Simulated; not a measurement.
# Pt2CdSr2, a composed functional: a self-consistent calculation at fixed positions

Program: an electronic-structure code (development build), plane waves with its own PAW datasets. The cell is strained, with displaced atoms. It was generated, and needn't be a real material.

## Input

Lengths are in Å, energies in eV and positions fractional. Keys for the starting density, mixing and convergence are left out.

```yaml
crystal:
  lattice:
    - [-2.280147, 2.932645, 4.46447]
    - [4.591547, -0.036985, 0.039403]
    - [2.232004, 2.966643, -4.510325]
  atoms:
    - { symbol: Pt, position: [0.779224, 0.575544, 0.717071] }
    - { symbol: Pt, position: [0.235853, 0.58307, 0.223953] }
    - { symbol: Cd, position: [0.93629, 0.984695, 0.960864] }
    - { symbol: Sr, position: [0.697596, 0.236329, 0.304642] }
    - { symbol: Sr, position: [0.280006, 0.768203, 0.744238] }
kpoints:
  mp_grid: { grid: [2, 3, 2], shift: [0, 0, 0] }
magnetization:
  spin_polarized: false
scf:
  occupations: { method: gaussian, width: 0.0507 }
hamiltonian:
  pseudopotentials: { kind: paw }
  xc:
    exchange: pbe
    correlation: pbe
    exx: { coeff: 0.3, omega: 0.213 }
basis:
  ecutwfc: 420
```

## Result

The hybrid ran on the mesh above. Its free energy and density were then corrected to a 4×5×4 mesh, by adding the change that a PBE run showed between the two meshes.

- Free energy: -40406.8817 eV per cell, -8081.3763 eV per atom (its zero depends on the PAW datasets)
- Valence electrons: 76
- k-points at the start of the run: 8
- Spin: not polarised

Electrons near each atom are the smooth valence density's integral over a sphere (radii in Å: Pt 1.40, Cd 1.40, Sr 1.40). The spheres may overlap, only waves up to 11 Å⁻¹ are summed, and the values aren't ionic charges.

| Atom | Electrons |
|---|---|
| Pt 1 | 17.17 |
| Pt 2 | 17.05 |
| Cd 3 | 19.07 |
| Sr 4 | 8.08 |
| Sr 5 | 8.22 |

Long-wave Fourier components of the smooth valence density, as its integral over the cell times exp(-iG·r), in electrons:

| h k l | d, Å | Re | Im |
|---|---|---|---|
| 0 0 1 | 4.971 | 13.1 | 4.42 |
| 1 0 0 | 4.901 | 16.0 | 6.20 |
| 1 0 -1 | 4.506 | 32.3 | -6.74 |
| 0 1 0 | 4.119 | -7.02 | 14.8 |
| 1 -1 -1 | 4.062 | -6.06 | -5.09 |
| 1 -1 0 | 3.651 | -0.52 | 1.79 |
| 0 1 1 | 3.595 | 4.19 | 6.54 |
| 1 0 1 | 2.949 | -1.40 | 4.34 |
| 0 1 -1 | 2.870 | 21.2 | -0.77 |
| 1 1 0 | 2.816 | 17.4 | 7.80 |
| 2 -1 -1 | 2.805 | 11.9 | 6.45 |
| 1 -1 -2 | 2.805 | 23.5 | 0.72 |
| 1 0 -2 | 2.694 | 13.7 | 2.01 |
| 2 0 -1 | 2.660 | 20.8 | 6.31 |

This state isn't known to be the ground state.
